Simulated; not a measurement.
# Ru2AlNb, PBEsol: a self-consistent calculation at fixed positions

Program: an electronic-structure code (development build), plane waves with its own PAW datasets. The cell is disordered. It was generated, and needn't be a real material.

## Input

Lengths are in Å, energies in eV and positions fractional. Keys for the starting density, mixing and convergence are left out.

```yaml
crystal:
  lattice:
    - [4.037957, 0.296538, -0.052209]
    - [-0.379236, 4.212022, -0.782608]
    - [-0.667147, -0.052265, 3.650833]
  atoms:
    - { symbol: Ru, position: [0.932658, 0.169516, 0.667126] }
    - { symbol: Ru, position: [0.925505, 0.730948, 0.033278] }
    - { symbol: Al, position: [0.422923, 0.067761, 0.212284] }
    - { symbol: Nb, position: [0.358009, 0.600442, 0.581908] }
kpoints:
  mp_grid: { grid: [5, 4, 5], shift: [0.5, 0.5, 0.0] }
magnetization:
  spin_polarized: false
scf:
  occupations: { method: fermi_dirac, width: 0.0557 }
  lower_state_search: "off"
hamiltonian:
  pseudopotentials: { kind: paw }
  xc: pbesol
basis:
  ecutwfc: 420
```

## Result

- Free energy: -16651.7436 eV per cell, -4162.9359 eV per atom (its zero depends on the PAW datasets)
- Energy extrapolated to zero smearing: -16651.7210 eV per cell
- Valence electrons: 48
- k-points at the start of the run: 50
- Spin: not polarised

Electrons near each atom are the smooth valence density's integral over a sphere (radii in Å: Ru 1.40, Al 1.40, Nb 1.40). The spheres may overlap, only waves up to 11 Å⁻¹ are summed, and the values aren't ionic charges.

| Atom | Electrons |
|---|---|
| Ru 1 | 15.36 |
| Ru 2 | 15.56 |
| Al 3 | 2.79 |
| Nb 4 | 11.61 |

Long-wave Fourier components of the smooth valence density, as the integral over the cell of the density times exp(-iG·r), in electrons:

| h k l | d, Å | Re | Im |
|---|---|---|---|
| 0 1 0 | 4.228 | -1.66 | 6.28 |
| 1 0 0 | 3.968 | 14.8 | 2.81 |
| 0 0 1 | 3.580 | -1.48 | 10.4 |
| 0 1 -1 | 3.018 | -5.72 | 9.11 |
| 1 -1 0 | 2.968 | 4.02 | 6.81 |
| 1 0 -1 | 2.967 | 7.73 | 2.55 |
| 1 1 0 | 2.824 | 7.98 | 3.76 |
| 1 1 -1 | 2.571 | -17.4 | -1.64 |
| 0 1 1 | 2.515 | 7.02 | 9.78 |
| 1 0 1 | 2.429 | 5.97 | 8.39 |
| 1 -1 -1 | 2.308 | 11.8 | -14.4 |
| 1 -1 1 | 2.263 | -7.76 | -13.7 |
| 0 2 0 | 2.114 | -8.31 | -10.6 |
| 0 2 -1 | 1.986 | -10.6 | 5.04 |

This state isn't known to be the ground state.
